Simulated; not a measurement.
# LaCuGa3, a composed functional: a self-consistent calculation at fixed positions

Program: an electronic-structure code (development build), plane waves with its own PAW datasets. The cell is a known structure type with other elements put in, then strained and with its atoms displaced. It was generated, and needn't be a real material.

## Input

Lengths are in Å, energies in eV and positions fractional. Keys for the starting density, mixing and convergence are left out.

```yaml
crystal:
  lattice:
    - [0.064976, 4.328731, 0.05426]
    - [4.478124, 0.064976, 0.038284]
    - [2.224147, 2.129669, -5.395431]
  atoms:
    - { symbol: La, position: [0.57223, 0.535143, 0.874138] }
    - { symbol: Cu, position: [0.17522, 0.179014, 0.635558], spin: 1.0 }
    - { symbol: Ga, position: [0.927524, 0.98181, 0.103224] }
    - { symbol: Ga, position: [0.831412, 0.329616, 0.366577] }
    - { symbol: Ga, position: [0.316481, 0.833851, 0.347629] }
kpoints:
  mp_grid: { grid: [3, 3, 2], shift: [0, 0, 0] }
magnetization:
  spin_polarized: true
scf:
  occupations: { method: fermi_dirac }
hamiltonian:
  pseudopotentials: { kind: paw }
  xc:
    exchange: pbe
    correlation: pbe
    exx: [{ coeff: 0.376, omega: 0.456 }, { coeff: 0.132 }]
basis:
  ecutwfc: 420
```

## Result

The hybrid ran on the mesh above. Its free energy and density were then corrected to a 5×4×4 mesh, by adding the change that a PBE run showed between the two meshes.

- Free energy: -24233.6584 eV per cell, -4846.7317 eV per atom (its zero depends on the PAW datasets)
- Valence electrons: 69
- k-points at the start of the run: 10
- Spin: collinear
- Total spin moment of the cell: about -0.1 μB

Electrons near each atom are the smooth valence density's integral over a sphere (radii in Å: La 1.40, Cu 1.40, Ga 1.40). The spheres may overlap, only waves up to 11 Å⁻¹ are summed, and the values aren't ionic charges. The spin moments are the program's own, from other spheres that don't overlap.

| Atom | Electrons | Spin moment, μB |
|---|---|---|
| La 1 | 8.07 | -0.01 |
| Cu 2 | 18.50 | 0.00 |
| Ga 3 | 12.18 | 0.00 |
| Ga 4 | 11.98 | -0.01 |
| Ga 5 | 12.00 | -0.01 |

Long-wave Fourier components of the smooth valence density, as its integral over the cell times exp(-iG·r), in electrons:

| h k l | d, Å | Re | Im |
|---|---|---|---|
| 0 0 1 | 5.440 | -11.2 | -6.12 |
| 0 1 0 | 4.164 | 11.9 | -12.5 |
| 0 1 1 | 4.115 | 11.4 | 6.80 |
| 1 0 0 | 4.054 | 12.4 | -7.81 |
| 1 0 1 | 3.987 | 8.79 | 10.3 |
| 1 1 1 | 3.157 | 9.86 | 2.22 |
| 1 -1 0 | 3.066 | 8.95 | 1.62 |
| 0 1 -1 | 2.841 | -9.45 | 14.2 |
| 1 0 -1 | 2.813 | -10.9 | 14.4 |
| 0 1 2 | 2.795 | -11.4 | -17.5 |
| 1 1 0 | 2.767 | 11.1 | -23.0 |
| 1 0 2 | 2.746 | -8.20 | -11.3 |
| 0 0 2 | 2.720 | -3.34 | -2.35 |
| 1 1 2 | 2.696 | 10.1 | 18.9 |

This state isn't known to be the ground state.
